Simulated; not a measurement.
# Cu2Sn2, PBE: a self-consistent calculation at fixed positions

Program: an electronic-structure code (development build), plane waves with its own PAW datasets. The cell is a known structure type with other elements put in, at an estimated volume. It was generated, and needn't be a real material.

## Input

Lengths are in Å, energies in eV and positions fractional. Keys for the starting density, mixing and convergence are left out.

```yaml
crystal:
  lattice:
    - [2.936123, 2.145631, 0.0]
    - [2.936123, -2.145631, 0.0]
    - [1.077637, 0.0, -6.335759]
  atoms:
    - { symbol: Cu, position: [0.4968, 0.0032, 0.0] }
    - { symbol: Cu, position: [0.0032, 0.4968, 0.5] }
    - { symbol: Sn, position: [0.4056, 0.5714, 0.7463] }
    - { symbol: Sn, position: [0.5714, 0.4056, 0.2463] }
kpoints:
  mp_grid: { grid: [5, 5, 3], shift: [0.0, 0.0, 0.0] }
magnetization:
  spin_polarized: false
scf:
  occupations: { method: fermi_dirac }
  lower_state_search: "off"
hamiltonian:
  pseudopotentials: { kind: paw }
  xc: pbe
basis:
  ecutwfc: 420
```

## Result

- Free energy: -25296.7809 eV per cell, -6324.1952 eV per atom (its zero depends on the PAW datasets)
- Energy extrapolated to zero smearing: -25296.7576 eV per cell
- Valence electrons: 66
- k-points at the start of the run: 24
- Spin: not polarised

Electrons near each atom are the smooth valence density's integral over a sphere (radii in Å: Cu 1.40, Sn 1.40). The spheres may overlap, only waves up to 11 Å⁻¹ are summed, and the values aren't ionic charges.

| Atom | Electrons |
|---|---|
| Cu 1 | 18.83 |
| Cu 2 | 18.83 |
| Sn 3 | 12.46 |
| Sn 4 | 12.46 |

Long-wave Fourier components of the smooth valence density, as its integral over the cell times exp(-iG·r), in electrons:

| h k l | d, Å | Re | Im |
|---|---|---|---|
| 0 1 0 | 3.447 | -15.7 | -1.77 |
| 1 0 0 | 3.447 | -15.7 | -1.77 |
| 0 0 2 | 3.168 | 12.8 | -0.81 |
| 0 1 1 | 3.164 | 21.4 | -0.82 |
| 1 0 1 | 3.164 | -21.4 | 0.82 |
| 0 1 -1 | 2.909 | 36.6 | 0.38 |
| 1 0 -1 | 2.909 | -36.6 | -0.38 |
| 1 1 0 | 2.895 | -13.1 | 2.29 |
| 0 1 2 | 2.458 | 11.5 | 0.83 |
| 1 0 2 | 2.458 | 11.5 | 0.83 |
| 1 1 2 | 2.341 | -37.7 | -2.37 |
| 0 1 -2 | 2.225 | 10.2 | -0.23 |
| 1 0 -2 | 2.225 | 10.2 | -0.23 |
| 1 -1 0 | 2.146 | -18.1 | 0.00 |

This state isn't known to be the ground state.
